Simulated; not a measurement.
# VK3O8C, r2SCAN: a self-consistent calculation at fixed positions

Program: an electronic-structure code (development build), plane waves with its own PAW datasets. The cell is disordered. It was generated, and needn't be a real material.

## Input

Lengths are in Å, energies in eV and positions fractional. Keys for the starting density, mixing and convergence are left out.

```yaml
crystal:
  lattice:
    - [6.767952, 1.786548, 0.382369]
    - [0.880004, 5.566148, -0.180172]
    - [1.354219, 0.700464, 6.038772]
  atoms:
    - { symbol: V, position: [0.390872, 0.79688, 0.759634] }
    - { symbol: K, position: [0.868854, 0.34142, 0.542243] }
    - { symbol: K, position: [0.851764, 0.025592, 0.079549] }
    - { symbol: K, position: [0.303094, 0.705693, 0.304416] }
    - { symbol: O, position: [0.232168, 0.30242, 0.215632] }
    - { symbol: O, position: [0.266506, 0.425948, 0.885512] }
    - { symbol: O, position: [0.552308, 0.216903, 0.841726] }
    - { symbol: O, position: [0.192503, 0.155647, 0.004854] }
    - { symbol: O, position: [0.57104, 0.87949, 0.985851] }
    - { symbol: O, position: [0.675409, 0.5288, 0.96805] }
    - { symbol: O, position: [0.976886, 0.606138, 0.797947] }
    - { symbol: O, position: [0.622409, 0.799625, 0.392354] }
    - { symbol: C, position: [0.323761, 0.229288, 0.506964] }
kpoints:
  mp_grid: { grid: [3, 4, 3], shift: [0.0, 0.0, 0.0] }
magnetization:
  spin_polarized: false
scf:
  occupations: { method: tetrahedron }
  lower_state_search: "off"
hamiltonian:
  pseudopotentials: { kind: paw }
  xc: r2scan
basis:
  ecutwfc: 500
```

## Result

- Free energy: -12314.2950 eV per cell, -947.2535 eV per atom (its zero depends on the PAW datasets)
- Valence electrons: 92
- k-points at the start of the run: 19
- Spin: not polarised

Electrons near each atom are the smooth valence density's integral over a sphere (radii in Å: V 1.40, K 1.40, O 0.95, C 1.06). The spheres may overlap, only waves up to 11 Å⁻¹ are summed, and the values aren't ionic charges.

| Atom | Electrons |
|---|---|
| V 1 | 11.39 |
| K 2 | 7.87 |
| K 3 | 7.87 |
| K 4 | 7.88 |
| O 5 | 5.33 |
| O 6 | 5.25 |
| O 7 | 5.30 |
| O 8 | 5.36 |
| O 9 | 5.28 |
| O 10 | 5.31 |
| O 11 | 5.26 |
| O 12 | 5.37 |
| C 13 | 2.93 |

Long-wave Fourier components of the smooth valence density, as the integral over the cell of the density times exp(-iG·r), in electrons:

| h k l | d, Å | Re | Im |
|---|---|---|---|
| 1 0 0 | 6.185 | -12.5 | -7.90 |
| 0 0 1 | 5.958 | 16.4 | 8.78 |
| 0 1 0 | 5.166 | -1.82 | 2.71 |
| 1 1 0 | 5.037 | -8.33 | -10.6 |
| 1 0 1 | 5.021 | -3.90 | -5.59 |
| 1 1 1 | 4.338 | 0.49 | 5.90 |
| 0 1 -1 | 3.909 | 7.03 | 2.65 |
| 0 1 1 | 3.897 | 2.90 | -7.98 |
| 1 0 -1 | 3.808 | -1.77 | 4.17 |
| 1 1 -1 | 3.491 | -5.17 | 7.47 |
| 1 -1 0 | 3.375 | -4.13 | 14.9 |
| 2 1 1 | 3.284 | -7.46 | 3.18 |
| 2 1 0 | 3.268 | 2.36 | 9.14 |
| 1 -1 1 | 3.145 | 19.5 | -13.5 |

This state isn't known to be the ground state.
